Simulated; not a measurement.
# Cd2Zn2S2O2, PBEsol: a self-consistent calculation at fixed positions

Program: an electronic-structure code (development build), plane waves with its own PAW datasets. The cell is a known structure type with other elements put in, at an estimated volume. It was generated, and needn't be a real material.

## Input

Lengths are in Å, energies in eV and positions fractional. Keys for the starting density, mixing and convergence are left out.

```yaml
crystal:
  lattice:
    - [3.751085, 0.0, 0.0]
    - [1.875542, -6.085063, 0.0]
    - [0.0, 0.0, -5.791984]
  atoms:
    - { symbol: Cd, position: [0.39205, 0.2159, 0.75] }
    - { symbol: Cd, position: [0.60795, 0.7841, 0.25] }
    - { symbol: Zn, position: [0.09778, 0.80444, 0.75] }
    - { symbol: Zn, position: [0.90222, 0.19556, 0.25] }
    - { symbol: S, position: [0.69394, 0.61212, 0.75] }
    - { symbol: S, position: [0.30606, 0.38788, 0.25] }
    - { symbol: O, position: [0.0, 0.0, 0.0] }
    - { symbol: O, position: [0.0, 0.0, 0.5] }
kpoints:
  mp_grid: { grid: [5, 3, 3], shift: [0.0, 0.5, 0.5] }
magnetization:
  spin_polarized: false
scf:
  occupations: { method: methfessel_paxton, width: 0.2888 }
  lower_state_search: "off"
hamiltonian:
  pseudopotentials: { kind: paw }
  xc: pbesol
basis:
  ecutwfc: 420
```

## Result

- Free energy: -25821.1430 eV per cell, -3227.6429 eV per atom (its zero depends on the PAW datasets)
- Energy extrapolated to zero smearing: -25821.1487 eV per cell
- Valence electrons: 88
- k-points at the start of the run: 16
- Spin: not polarised

Electrons near each atom are the smooth valence density's integral over a sphere (radii in Å: Cd 1.40, Zn 1.40, S 1.32, O 0.95). The spheres may overlap, only waves up to 11 Å⁻¹ are summed, and the values aren't ionic charges.

| Atom | Electrons |
|---|---|
| Cd 1 | 18.37 |
| Cd 2 | 18.37 |
| Zn 3 | 12.21 |
| Zn 4 | 12.21 |
| S 5 | 5.39 |
| S 6 | 5.39 |
| O 7 | 5.61 |
| O 8 | 5.61 |

Long-wave Fourier components of the smooth valence density, as its integral over the cell times exp(-iG·r), in electrons:

| h k l | d, Å | Re | Im |
|---|---|---|---|
| 0 1 0 | 6.085 | 18.5 | 0.00 |
| 0 1 1 | 4.195 | 7.58 | 0.00 |
| 0 1 -1 | 4.195 | -7.58 | 0.00 |
| 1 0 0 | 3.585 | -0.63 | 0.00 |
| 1 1 0 | 3.585 | -0.63 | 0.00 |
| 1 0 1 | 3.048 | 21.7 | 0.00 |
| 1 0 -1 | 3.048 | -21.7 | 0.00 |
| 1 1 1 | 3.048 | -21.7 | 0.00 |
| 1 1 -1 | 3.048 | 21.7 | 0.00 |
| 0 2 0 | 3.042 | -27.9 | 0.00 |
| 0 0 2 | 2.896 | -38.7 | 0.00 |
| 1 2 0 | 2.754 | 19.3 | 0.00 |
| 1 -1 0 | 2.754 | 19.3 | 0.00 |
| 0 2 1 | 2.693 | 4.60 | 0.00 |

This state isn't known to be the ground state.
